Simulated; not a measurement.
# K2B8Sn2, r2SCAN: a self-consistent calculation at fixed positions

Program: an electronic-structure code (development build), plane waves with its own PAW datasets. The cell is a known structure type with other elements put in, at an estimated volume. It was generated, and needn't be a real material.

## Input

Lengths are in Å, energies in eV and positions fractional. Keys for the starting density, mixing and convergence are left out.

```yaml
crystal:
  lattice:
    - [0.0, 5.62976, 0.0]
    - [5.62976, 0.0, 0.0]
    - [2.81488, 2.81488, -6.548915]
  atoms:
    - { symbol: K, position: [0.375, 0.125, 0.75] }
    - { symbol: K, position: [0.625, 0.875, 0.25] }
    - { symbol: B, position: [0.8952, 0.7999, 0.9182] }
    - { symbol: B, position: [0.2999, 0.1866, 0.4182] }
    - { symbol: B, position: [0.6866, 0.2819, 0.9182] }
    - { symbol: B, position: [0.7819, 0.3952, 0.4182] }
    - { symbol: B, position: [0.1048, 0.2001, 0.0818] }
    - { symbol: B, position: [0.7001, 0.8134, 0.5818] }
    - { symbol: B, position: [0.3134, 0.7181, 0.0818] }
    - { symbol: B, position: [0.2181, 0.6048, 0.5818] }
    - { symbol: Sn, position: [0.875, 0.625, 0.75] }
    - { symbol: Sn, position: [0.125, 0.375, 0.25] }
kpoints:
  mp_grid: { grid: [4, 4, 3], shift: [0.5, 0.5, 0.5] }
magnetization:
  spin_polarized: false
scf:
  occupations: { method: cold, width: 0.0115 }
  lower_state_search: "off"
hamiltonian:
  pseudopotentials: { kind: paw }
  xc: r2scan
basis:
  ecutwfc: 500
```

## Result

- Free energy: -16376.2013 eV per cell, -1364.6834 eV per atom (its zero depends on the PAW datasets)
- Energy extrapolated to zero smearing: -16376.2013 eV per cell
- Valence electrons: 70
- k-points at the start of the run: 24
- Spin: not polarised

Electrons near each atom are the smooth valence density's integral over a sphere (radii in Å: K 1.40, B 1.15, Sn 1.40). The spheres may overlap, only waves up to 11 Å⁻¹ are summed, and the values aren't ionic charges.

| Atom | Electrons |
|---|---|
| K 1 | 8.06 |
| K 2 | 8.06 |
| B 3 | 2.49 |
| B 4 | 2.49 |
| B 5 | 2.49 |
| B 6 | 2.49 |
| B 7 | 2.49 |
| B 8 | 2.49 |
| B 9 | 2.49 |
| B 10 | 2.49 |
| Sn 11 | 13.50 |
| Sn 12 | 13.50 |

Long-wave Fourier components of the smooth valence density, as its integral over the cell times exp(-iG·r), in electrons:

| h k l | d, Å | Re | Im |
|---|---|---|---|
| 0 1 0 | 5.172 | -7.11 | 0.00 |
| 0 1 1 | 5.172 | -7.11 | 0.00 |
| 1 0 0 | 5.172 | 7.11 | 0.00 |
| 1 0 1 | 5.172 | -7.11 | 0.00 |
| 0 1 2 | 3.450 | 8.71 | 0.00 |
| 0 1 -1 | 3.450 | 8.72 | 0.00 |
| 1 0 2 | 3.450 | -8.71 | 0.00 |
| 1 0 -1 | 3.450 | 8.71 | 0.00 |
| 1 1 0 | 3.402 | -29.0 | 0.00 |
| 1 1 2 | 3.402 | 29.0 | 0.00 |
| 1 -1 1 | 3.402 | 29.0 | 0.00 |
| 1 -1 -1 | 3.402 | -29.0 | 0.00 |
| 0 0 2 | 3.275 | -22.1 | 0.00 |
| 0 2 1 | 2.815 | 21.7 | 0.00 |

This state isn't known to be the ground state.
